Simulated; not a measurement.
# ThN, r2SCANh: a self-consistent calculation at fixed positions

Program: an electronic-structure code (development build), plane waves with its own PAW datasets. The cell is a known structure type with other elements put in, at an estimated volume. It was generated, and needn't be a real material.

## Input

Lengths are in Å, energies in eV and positions fractional. Keys for the starting density, mixing and convergence are left out.

```yaml
crystal:
  lattice:
    - [0.0, 2.533546, 2.533546]
    - [2.533546, 0.0, 2.533546]
    - [2.533546, 2.533546, 0.0]
  atoms:
    - { symbol: Th, position: [0.5, 0.5, 0.5] }
    - { symbol: "N", position: [0.0, 0.0, 0.0] }
kpoints:
  mp_grid: { grid: [4, 4, 4], shift: [0, 0, 0] }
magnetization:
  spin_polarized: false
scf:
  occupations: { method: cold, width: 0.1081 }
hamiltonian:
  pseudopotentials: { kind: paw }
  xc: r2scanh
basis:
  ecutwfc: 500
```

## Result

The hybrid ran on the mesh above. Its free energy and density were then corrected to a 6×6×6 mesh, by adding the change that an r2SCAN run showed between the two meshes.

- Free energy: -13631.3059 eV per cell, -6815.6529 eV per atom (its zero depends on the PAW datasets)
- Valence electrons: 17
- k-points at the start of the run: 8
- Spin: not polarised

Electrons near each atom are the smooth valence density's integral over a sphere (radii in Å: Th 1.40, N 1.02). The spheres may overlap, only waves up to 11 Å⁻¹ are summed, and the values aren't ionic charges.

| Atom | Electrons |
|---|---|
| Th 1 | 8.71 |
| N 2 | 4.96 |

Long-wave Fourier components of the smooth valence density, as its integral over the cell times exp(-iG·r), in electrons:

| h k l | d, Å | Re | Im |
|---|---|---|---|
| 0 0 1 | 2.925 | -0.20 | 0.00 |
| 0 1 0 | 2.925 | -0.20 | 0.00 |
| 1 0 0 | 2.925 | -0.20 | 0.00 |
| 1 1 1 | 2.925 | -0.20 | 0.00 |
| 0 1 1 | 2.534 | 5.54 | 0.00 |
| 1 0 1 | 2.534 | 5.54 | 0.00 |
| 1 1 0 | 2.534 | 5.54 | 0.00 |
| 0 1 -1 | 1.792 | 2.08 | 0.00 |
| 1 0 -1 | 1.792 | 2.08 | 0.00 |
| 1 1 2 | 1.792 | 2.08 | 0.00 |
| 1 2 1 | 1.792 | 2.08 | 0.00 |
| 1 -1 0 | 1.792 | 2.08 | 0.00 |
| 2 1 1 | 1.792 | 2.08 | 0.00 |
| 0 1 2 | 1.528 | 1.18 | 0.00 |

This state isn't known to be the ground state.
